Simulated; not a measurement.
# B2Bi, a composed functional with spin-orbit coupling: a self-consistent calculation at fixed positions

Program: an electronic-structure code (development build), plane waves with its own PAW datasets. The cell is a known structure type with other elements put in, then strained and with its atoms displaced. It was generated, and needn't be a real material.

## Input

Lengths are in Å, energies in eV and positions fractional. Keys for the starting density, mixing and convergence are left out.

```yaml
crystal:
  lattice:
    - [3.553795, -0.020001, -0.0287]
    - [-1.794219, 3.103923, 0.002804]
    - [-0.032173, -0.014946, 3.941635]
  atoms:
    - { symbol: B, position: [0.276114, 0.593779, 0.463721] }
    - { symbol: B, position: [0.691115, 0.355593, 0.487884] }
    - { symbol: Bi, position: [0.002028, 0.024929, 0.017633] }
kpoints:
  mp_grid: { grid: [4, 4, 3], shift: [0, 0, 0] }
magnetization:
  noncollinear: true
  spin_orbit: true
scf:
  occupations: { method: gaussian, width: 0.0551 }
hamiltonian:
  pseudopotentials: { kind: paw_fr }
  xc:
    exchange: hjs_pbesol
    correlation: pbesol
    exx: { coeff: 0.346, omega: 0.266 }
basis:
  ecutwfc: 420
```

## Result

The hybrid ran on the mesh above. Its free energy and density were then corrected to a 6×6×5 mesh, by adding the change that a PBEsol run showed between the two meshes.

- Free energy: -12606.7769 eV per cell, -4202.2590 eV per atom (its zero depends on the PAW datasets)
- Valence electrons: 21
- k-points at the start of the run: 26
- Spin: spinor wavefunctions, with every site's spin moment under 0.01 μB

Electrons near each atom are the smooth valence density's integral over a sphere (radii in Å: B 1.15, Bi 1.40). The spheres may overlap, only waves up to 11 Å⁻¹ are summed, and the values aren't ionic charges.

| Atom | Electrons |
|---|---|
| B 1 | 2.64 |
| B 2 | 2.59 |
| Bi 3 | 12.86 |

Long-wave Fourier components of the smooth valence density, as its integral over the cell times exp(-iG·r), in electrons:

| h k l | d, Å | Re | Im |
|---|---|---|---|
| 0 0 1 | 3.941 | 6.27 | -1.64 |
| 1 -1 0 | 3.096 | 6.75 | 1.25 |
| 0 1 0 | 3.094 | 6.03 | -1.57 |
| 1 0 0 | 3.066 | 7.38 | -0.19 |
| 1 -1 -1 | 2.447 | 6.61 | 1.38 |
| 0 1 -1 | 2.443 | 7.31 | -0.27 |
| 1 0 -1 | 2.441 | 6.65 | 0.59 |
| 0 1 1 | 2.425 | 7.10 | -1.17 |
| 1 -1 1 | 2.423 | 6.95 | 0.27 |
| 1 0 1 | 2.400 | 6.18 | -0.64 |
| 0 0 2 | 1.971 | 4.99 | -0.70 |
| 1 -2 0 | 1.793 | 3.69 | 0.94 |
| 2 -1 0 | 1.777 | 3.56 | 0.46 |
| 1 1 0 | 1.775 | 3.56 | -0.51 |

This state isn't known to be the ground state.
